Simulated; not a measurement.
# GeAg2Se4Ba, PBE: a self-consistent calculation at fixed positions

Program: an electronic-structure code (development build), plane waves with its own PAW datasets. The cell is a known structure type with other elements put in, then strained and with its atoms displaced. It was generated, and needn't be a real material.

## Input

Lengths are in Å, energies in eV and positions fractional. Keys for the starting density, mixing and convergence are left out.

```yaml
crystal:
  lattice:
    - [-3.529147, 3.563097, 4.185463]
    - [3.690745, -3.524023, 4.289815]
    - [3.300937, 3.295813, -4.152184]
  atoms:
    - { symbol: Ge, position: [0.48917, 0.499888, 0.99813] }
    - { symbol: Ag, position: [0.752131, 0.251593, 0.490165] }
    - { symbol: Ag, position: [0.237359, 0.749548, 0.486966] }
    - { symbol: Se, position: [0.535362, 0.544034, 0.381851] }
    - { symbol: Se, position: [0.457497, 0.833886, 0.990031] }
    - { symbol: Se, position: [0.153911, 0.158038, 0.619599] }
    - { symbol: Se, position: [0.838, 0.465569, 0.99252] }
    - { symbol: Ba, position: [0.993722, 0.997353, 0.994117] }
kpoints:
  mp_grid: { grid: [4, 4, 4], shift: [0.0, 0.5, 0.0] }
magnetization:
  spin_polarized: false
scf:
  occupations: { method: fermi_dirac }
  lower_state_search: "off"
hamiltonian:
  pseudopotentials: { kind: paw }
  xc: pbe
basis:
  ecutwfc: 420
```

## Result

- Free energy: -47306.9285 eV per cell, -5913.3661 eV per atom (its zero depends on the PAW datasets)
- Energy extrapolated to zero smearing: -47306.9281 eV per cell
- Valence electrons: 126
- k-points at the start of the run: 32
- Spin: not polarised

Electrons near each atom are the smooth valence density's integral over a sphere (radii in Å: Ge 1.40, Ag 1.40, Se 1.40, Ba 1.40). The spheres may overlap, only waves up to 11 Å⁻¹ are summed, and the values aren't ionic charges.

| Atom | Electrons |
|---|---|
| Ge 1 | 13.55 |
| Ag 2 | 18.05 |
| Ag 3 | 18.07 |
| Se 4 | 15.27 |
| Se 5 | 15.18 |
| Se 6 | 15.22 |
| Se 7 | 15.17 |
| Ba 8 | 7.35 |

Long-wave Fourier components of the smooth valence density, as the integral over the cell of the density times exp(-iG·r), in electrons:

| h k l | d, Å | Re | Im |
|---|---|---|---|
| 0 1 0 | 5.492 | -18.1 | 1.31 |
| 1 0 0 | 5.355 | -15.6 | -0.72 |
| 0 1 -1 | 5.296 | -17.7 | 0.70 |
| 1 0 -1 | 5.284 | -18.0 | -0.41 |
| 1 -1 0 | 5.057 | -6.02 | 0.62 |
| 0 0 1 | 4.733 | -6.84 | -0.36 |
| 1 1 -1 | 4.235 | -31.5 | 2.13 |
| 1 -1 -1 | 3.488 | 8.13 | -0.55 |
| 1 -1 1 | 3.424 | 8.01 | 2.30 |
| 0 2 -1 | 3.279 | 39.4 | 34.5 |
| 2 0 -1 | 3.215 | 37.0 | 38.0 |
| 1 1 0 | 3.212 | 39.1 | -36.0 |
| 1 1 -2 | 3.103 | 35.7 | -38.1 |
| 1 -2 0 | 3.020 | 0.21 | 21.9 |

This state isn't known to be the ground state.
